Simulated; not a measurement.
# HBr, PBE: a self-consistent calculation at fixed positions

Program: an electronic-structure code (development build), plane waves with its own PAW datasets. The cell matches entry 1010386 of the Crystallography Open Database, at 1.022 times its volume per atom.

## Input

Lengths are in Å, energies in eV and positions fractional. Keys for the starting density, mixing and convergence are left out.

```yaml
crystal:
  lattice:
    - [-2.797249, 2.840051, 0.0]
    - [2.797249, 0.0, 3.053055]
    - [2.797249, 2.840051, 0.0]
  atoms:
    - { symbol: H, position: [0.0, 0.0, 0.0] }
    - { symbol: Br, position: [0.5, 0.0, 0.5] }
kpoints:
  mp_grid: { grid: [5, 6, 5], shift: [0.5, 0.5, 0.5] }
magnetization:
  spin_polarized: false
scf:
  occupations: { method: fermi_dirac }
  lower_state_search: "off"
hamiltonian:
  pseudopotentials: { kind: paw }
  xc: pbe
basis:
  ecutwfc: 420
```

## Result

- Free energy: -2796.6540 eV per cell, -1398.3270 eV per atom (its zero depends on the PAW datasets)
- Energy extrapolated to zero smearing: -2796.6414 eV per cell
- Valence electrons: 8
- k-points at the start of the run: 45
- Spin: not polarised

Electrons near each atom are the smooth valence density's integral over a sphere (radii in Å: H 0.66, Br 1.40). The spheres may overlap, only waves up to 11 Å⁻¹ are summed, and the values aren't ionic charges.

| Atom | Electrons |
|---|---|
| H 1 | 0.33 |
| Br 2 | 5.77 |

Long-wave Fourier components of the smooth valence density, as its integral over the cell times exp(-iG·r), in electrons:

| h k l | d, Å | Re | Im |
|---|---|---|---|
| 0 0 1 | 3.338 | -2.81 | 0.00 |
| 1 0 0 | 3.338 | -2.81 | 0.00 |
| 1 -1 0 | 3.338 | -2.81 | 0.00 |
| 0 1 1 | 3.338 | -2.81 | 0.00 |
| 0 1 0 | 3.053 | 3.30 | 0.00 |
| 1 0 1 | 2.840 | 2.92 | 0.00 |
| 1 -1 -1 | 2.797 | 2.84 | 0.00 |
| 1 1 1 | 2.079 | 1.17 | 0.00 |
| 1 -1 1 | 2.079 | 1.17 | 0.00 |
| 1 0 -1 | 2.062 | 1.13 | 0.00 |
| 1 -2 -1 | 2.062 | 1.13 | 0.00 |
| 0 1 2 | 1.993 | 0.99 | 0.00 |
| 2 -1 0 | 1.993 | 0.99 | 0.00 |
| 0 1 -1 | 1.813 | -0.16 | 0.00 |

This state isn't known to be the ground state.
